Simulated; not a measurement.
# La4Hg2Zn10, a composed functional: a self-consistent calculation at fixed positions

Program: an electronic-structure code (development build), plane waves with its own PAW datasets. The cell is a known structure type with other elements put in, then strained and with its atoms displaced. It was generated, and needn't be a real material.

## Input

Lengths are in Å, energies in eV and positions fractional. Keys for the starting density, mixing and convergence are left out.

```yaml
crystal:
  lattice:
    - [4.542932, -0.03451, 0.037886]
    - [2.335248, -8.44902, -0.085454]
    - [-0.076289, -0.11374, -9.326829]
  atoms:
    - { symbol: La, position: [0.822111, 0.391071, 0.749988] }
    - { symbol: La, position: [0.221513, 0.576174, 0.249646] }
    - { symbol: La, position: [0.980792, 0.001704, 0.977592] }
    - { symbol: La, position: [0.064757, 0.000348, 0.510583] }
    - { symbol: Hg, position: [0.407039, 0.079619, 0.708061] }
    - { symbol: Hg, position: [0.608619, 0.87869, 0.291911] }
    - { symbol: Zn, position: [0.198134, 0.648572, 0.870875] }
    - { symbol: Zn, position: [0.787796, 0.355345, 0.390654] }
    - { symbol: Zn, position: [0.734467, 0.375457, 0.106615] }
    - { symbol: Zn, position: [0.195688, 0.615595, 0.604088] }
    - { symbol: Zn, position: [0.330428, 0.325529, 0.972539] }
    - { symbol: Zn, position: [0.67429, 0.707825, 0.495944] }
    - { symbol: Zn, position: [0.700915, 0.680312, 0.022702] }
    - { symbol: Zn, position: [0.344212, 0.317194, 0.502702] }
    - { symbol: Zn, position: [0.596109, 0.801504, 0.744034] }
    - { symbol: Zn, position: [0.358238, 0.210807, 0.290569] }
kpoints:
  mp_grid: { grid: [4, 2, 2], shift: [0.5, 0.0, 0.5] }
magnetization:
  spin_polarized: false
scf:
  occupations: { method: methfessel_paxton, width: 0.0188 }
  lower_state_search: "off"
hamiltonian:
  pseudopotentials: { kind: paw }
  xc: { exchange: { slater: 0.59, pbe: 0.41 }, correlation: lda }
basis:
  ecutwfc: 420
```

## Result

- Free energy: -84956.8513 eV per cell, -5309.8032 eV per atom (its zero depends on the PAW datasets)
- Energy extrapolated to zero smearing: -84956.8515 eV per cell
- Valence electrons: 204
- k-points at the start of the run: 8
- Spin: not polarised

Electrons near each atom are the smooth valence density's integral over a sphere (radii in Å: La 1.40, Hg 1.40, Zn 1.40). The spheres may overlap, only waves up to 11 Å⁻¹ are summed, and the values aren't ionic charges.

| Atom | Electrons |
|---|---|
| La 1 | 8.20 |
| La 2 | 8.21 |
| La 3 | 8.13 |
| La 4 | 8.33 |
| Hg 5 | 18.92 |
| Hg 6 | 18.75 |
| Zn 7 | 11.27 |
| Zn 8 | 11.39 |
| Zn 9 | 11.35 |
| Zn 10 | 11.35 |
| Zn 11 | 11.26 |
| Zn 12 | 11.52 |
| Zn 13 | 11.23 |
| Zn 14 | 11.56 |
| Zn 15 | 11.43 |
| Zn 16 | 11.35 |

Long-wave Fourier components of the smooth valence density, as its integral over the cell times exp(-iG·r), in electrons:

| h k l | d, Å | Re | Im |
|---|---|---|---|
| 0 0 1 | 9.324 | -14.7 | 3.54 |
| 0 1 0 | 8.429 | -8.54 | 2.46 |
| 0 1 1 | 6.331 | -18.2 | 7.28 |
| 0 1 -1 | 6.177 | -0.57 | -3.61 |
| 0 0 2 | 4.662 | -1.34 | 6.32 |
| 1 1 0 | 4.403 | -35.1 | 0.14 |
| 1 0 0 | 4.369 | -33.7 | -1.12 |
| 0 2 0 | 4.215 | -21.3 | 7.69 |
| 0 1 2 | 4.123 | -23.2 | -1.35 |
| 0 1 -2 | 4.037 | -23.8 | -6.14 |
| 1 1 -1 | 3.996 | 13.9 | 2.44 |
| 1 0 -1 | 3.991 | -12.9 | 2.99 |
| 1 1 1 | 3.966 | 11.5 | 1.45 |
| 1 0 1 | 3.922 | 28.6 | 8.60 |

This state isn't known to be the ground state.
